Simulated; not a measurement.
# CrKS2, r2SCAN: a self-consistent calculation at fixed positions

Program: an electronic-structure code (development build), plane waves with its own PAW datasets. The cell is a known structure type with other elements put in, at an estimated volume. It was generated, and needn't be a real material.

## Input

Lengths are in Å, energies in eV and positions fractional. Keys for the starting density, mixing and convergence are left out.

```yaml
crystal:
  lattice:
    - [0.0, -1.970537, 3.259165]
    - [0.979307, -3.680512, 0.0]
    - [7.405847, 0.0, 0.0]
  atoms:
    - { symbol: Cr, position: [0.0, 0.0, 0.0] }
    - { symbol: K, position: [0.5, 0.0, 0.5] }
    - { symbol: S, position: [0.264, 0.472, 0.792] }
    - { symbol: S, position: [0.736, 0.528, 0.208] }
kpoints:
  mp_grid: { grid: [6, 6, 3], shift: [0.0, 0.0, 0.5] }
magnetization:
  spin_polarized: false
scf:
  occupations: { method: fermi_dirac }
  lower_state_search: "off"
hamiltonian:
  pseudopotentials: { kind: paw }
  xc: r2scan
basis:
  ecutwfc: 500
```

## Result

- Free energy: -6738.5262 eV per cell, -1684.6316 eV per atom (its zero depends on the PAW datasets)
- Energy extrapolated to zero smearing: -6738.4040 eV per cell
- Valence electrons: 35
- k-points at the start of the run: 34
- Spin: not polarised

Electrons near each atom are the smooth valence density's integral over a sphere (radii in Å: Cr 1.40, K 1.40, S 1.32). The spheres may overlap, only waves up to 11 Å⁻¹ are summed, and the values aren't ionic charges.

| Atom | Electrons |
|---|---|
| Cr 1 | 12.77 |
| K 2 | 7.91 |
| S 3 | 5.26 |
| S 4 | 5.26 |

Long-wave Fourier components of the smooth valence density, as its integral over the cell times exp(-iG·r), in electrons:

| h k l | d, Å | Re | Im |
|---|---|---|---|
| 0 0 1 | 7.072 | 7.68 | 0.00 |
| 0 0 2 | 3.536 | 10.0 | 0.00 |
| 0 1 1 | 3.259 | 3.79 | 0.00 |
| 1 1 0 | 3.259 | 3.79 | 0.00 |
| 1 0 0 | 3.259 | 3.79 | 0.00 |
| 0 1 0 | 3.150 | 9.19 | 0.00 |
| 1 0 -1 | 3.150 | 9.19 | 0.00 |
| 1 1 1 | 3.150 | 9.19 | 0.00 |
| 0 1 2 | 2.801 | 17.9 | 0.00 |
| 1 1 -1 | 2.801 | 17.9 | 0.00 |
| 1 0 1 | 2.801 | 17.9 | 0.00 |
| 0 1 -1 | 2.604 | 2.38 | 0.00 |
| 1 0 -2 | 2.604 | 2.38 | 0.00 |
| 1 1 2 | 2.604 | 2.38 | 0.00 |

This state isn't known to be the ground state.
